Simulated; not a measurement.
# NiTiSb, PBE: a self-consistent calculation at fixed positions

Program: an electronic-structure code (development build), plane waves with its own PAW datasets. The cell is strained, with displaced atoms. It was generated, and needn't be a real material.

## Input

Lengths are in Å, energies in eV and positions fractional. Keys for the starting density, mixing and convergence are left out.

```yaml
crystal:
  lattice:
    - [0.005354, 2.870101, 2.84958]
    - [2.849864, -0.000502, 2.855436]
    - [2.849835, 2.875929, -0.000473]
  atoms:
    - { symbol: Ni, position: [0.011999, 0.976616, 0.003051] }
    - { symbol: Ti, position: [0.226814, 0.256039, 0.256041] }
    - { symbol: Sb, position: [0.782455, 0.726654, 0.716094] }
kpoints:
  mp_grid: { grid: [6, 5, 5], shift: [0.5, 0.5, 0.0] }
magnetization:
  spin_polarized: false
scf:
  occupations: { method: fermi_dirac }
  lower_state_search: "off"
hamiltonian:
  pseudopotentials: { kind: paw }
  xc: pbe
basis:
  ecutwfc: 420
```

## Result

- Free energy: -14824.8112 eV per cell, -4941.6037 eV per atom (its zero depends on the PAW datasets)
- Energy extrapolated to zero smearing: -14824.7647 eV per cell
- Valence electrons: 45
- k-points at the start of the run: 75
- Spin: not polarised

Electrons near each atom are the smooth valence density's integral over a sphere (radii in Å: Ni 1.38, Ti 1.40, Sb 1.40). The spheres may overlap, only waves up to 11 Å⁻¹ are summed, and the values aren't ionic charges.

| Atom | Electrons |
|---|---|
| Ni 1 | 18.44 |
| Ti 2 | 11.20 |
| Sb 3 | 13.58 |

Long-wave Fourier components of the smooth valence density, as its integral over the cell times exp(-iG·r), in electrons:

| h k l | d, Å | Re | Im |
|---|---|---|---|
| 0 1 0 | 3.302 | 12.4 | 3.72 |
| 0 0 1 | 3.302 | 11.9 | 1.23 |
| 1 1 1 | 3.301 | 15.2 | -0.88 |
| 1 0 0 | 3.293 | 17.3 | 0.52 |
| 1 0 1 | 2.873 | -2.27 | -2.12 |
| 1 1 0 | 2.853 | -2.18 | 0.68 |
| 0 1 1 | 2.847 | -1.72 | -0.74 |
| 0 1 -1 | 2.027 | 21.2 | 1.36 |
| 1 1 2 | 2.024 | 21.0 | 2.63 |
| 2 1 1 | 2.022 | 21.3 | 0.52 |
| 1 -1 0 | 2.021 | 20.6 | -3.47 |
| 1 2 1 | 2.017 | 20.8 | 3.99 |
| 1 0 -1 | 2.013 | 20.7 | -2.08 |
| 1 0 2 | 1.732 | 9.82 | -1.85 |

This state isn't known to be the ground state.
